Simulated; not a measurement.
# Sc4Si8Rh4, PBEsol: a self-consistent calculation at fixed positions

Program: an electronic-structure code (development build), plane waves with its own PAW datasets. The cell is strained, with displaced atoms. It was generated, and needn't be a real material.

## Input

Lengths are in Å, energies in eV and positions fractional. Keys for the starting density, mixing and convergence are left out.

```yaml
crystal:
  lattice:
    - [6.176403, 0.088553, -0.087739]
    - [0.056647, 4.020812, 0.083323]
    - [-0.13271, 0.197014, 9.650682]
  atoms:
    - { symbol: Sc, position: [0.244265, 0.234714, 0.325413] }
    - { symbol: Sc, position: [0.266206, 0.744373, 0.81405] }
    - { symbol: Sc, position: [0.732216, 0.260415, 0.184971] }
    - { symbol: Sc, position: [0.752907, 0.740513, 0.680377] }
    - { symbol: Si, position: [0.235379, 0.274506, 0.029643] }
    - { symbol: Si, position: [0.267346, 0.748756, 0.525411] }
    - { symbol: Si, position: [0.728811, 0.266622, 0.47893] }
    - { symbol: Si, position: [0.775936, 0.742914, 0.977528] }
    - { symbol: Rh, position: [0.583366, 0.252947, 0.902358] }
    - { symbol: Rh, position: [0.911613, 0.738677, 0.404176] }
    - { symbol: Rh, position: [0.078391, 0.248908, 0.599883] }
    - { symbol: Rh, position: [0.423046, 0.760009, 0.095839] }
    - { symbol: Si, position: [0.950853, 0.262758, 0.831716] }
    - { symbol: Si, position: [0.540175, 0.753838, 0.333885] }
    - { symbol: Si, position: [0.463814, 0.239576, 0.663763] }
    - { symbol: Si, position: [0.037584, 0.76745, 0.16106] }
kpoints:
  mp_grid: { grid: [3, 5, 2], shift: [0.5, 0.5, 0.0] }
magnetization:
  spin_polarized: false
scf:
  occupations: { method: fermi_dirac, width: 0.0157 }
  lower_state_search: "off"
hamiltonian:
  pseudopotentials: { kind: paw }
  xc: pbesol
basis:
  ecutwfc: 420
```

## Result

- Free energy: -38787.5339 eV per cell, -2424.2209 eV per atom (its zero depends on the PAW datasets)
- Energy extrapolated to zero smearing: -38787.5318 eV per cell
- Valence electrons: 144
- k-points at the start of the run: 16
- Spin: not polarised

Electrons near each atom are the smooth valence density's integral over a sphere (radii in Å: Sc 1.40, Si 1.40, Rh 1.40). The spheres may overlap, only waves up to 11 Å⁻¹ are summed, and the values aren't ionic charges.

| Atom | Electrons |
|---|---|
| Sc 1 | 9.75 |
| Sc 2 | 9.73 |
| Sc 3 | 9.76 |
| Sc 4 | 9.80 |
| Si 5 | 3.67 |
| Si 6 | 3.70 |
| Si 7 | 3.78 |
| Si 8 | 3.72 |
| Rh 9 | 16.68 |
| Rh 10 | 16.68 |
| Rh 11 | 16.69 |
| Rh 12 | 16.68 |
| Si 13 | 3.70 |
| Si 14 | 3.77 |
| Si 15 | 3.74 |
| Si 16 | 3.64 |

Long-wave Fourier components of the smooth valence density, as its integral over the cell times exp(-iG·r), in electrons:

| h k l | d, Å | Re | Im |
|---|---|---|---|
| 0 0 1 | 9.642 | -0.83 | 0.68 |
| 1 0 0 | 6.173 | -1.83 | 1.62 |
| 1 0 -1 | 5.268 | -36.2 | -0.56 |
| 1 0 1 | 5.132 | -35.2 | 0.54 |
| 0 0 2 | 4.821 | 1.35 | -0.30 |
| 0 1 0 | 4.017 | -1.15 | 0.02 |
| 1 0 -2 | 3.854 | 4.84 | 0.41 |
| 0 1 1 | 3.764 | 7.10 | -0.84 |
| 1 0 2 | 3.747 | -3.61 | -0.18 |
| 0 1 -1 | 3.654 | -5.93 | 1.23 |
| 1 1 0 | 3.413 | -1.52 | -2.83 |
| 1 -1 0 | 3.323 | -0.76 | -1.80 |
| 1 1 1 | 3.237 | 25.1 | 2.03 |
| 0 0 3 | 3.214 | 0.99 | -1.36 |

This state isn't known to be the ground state.
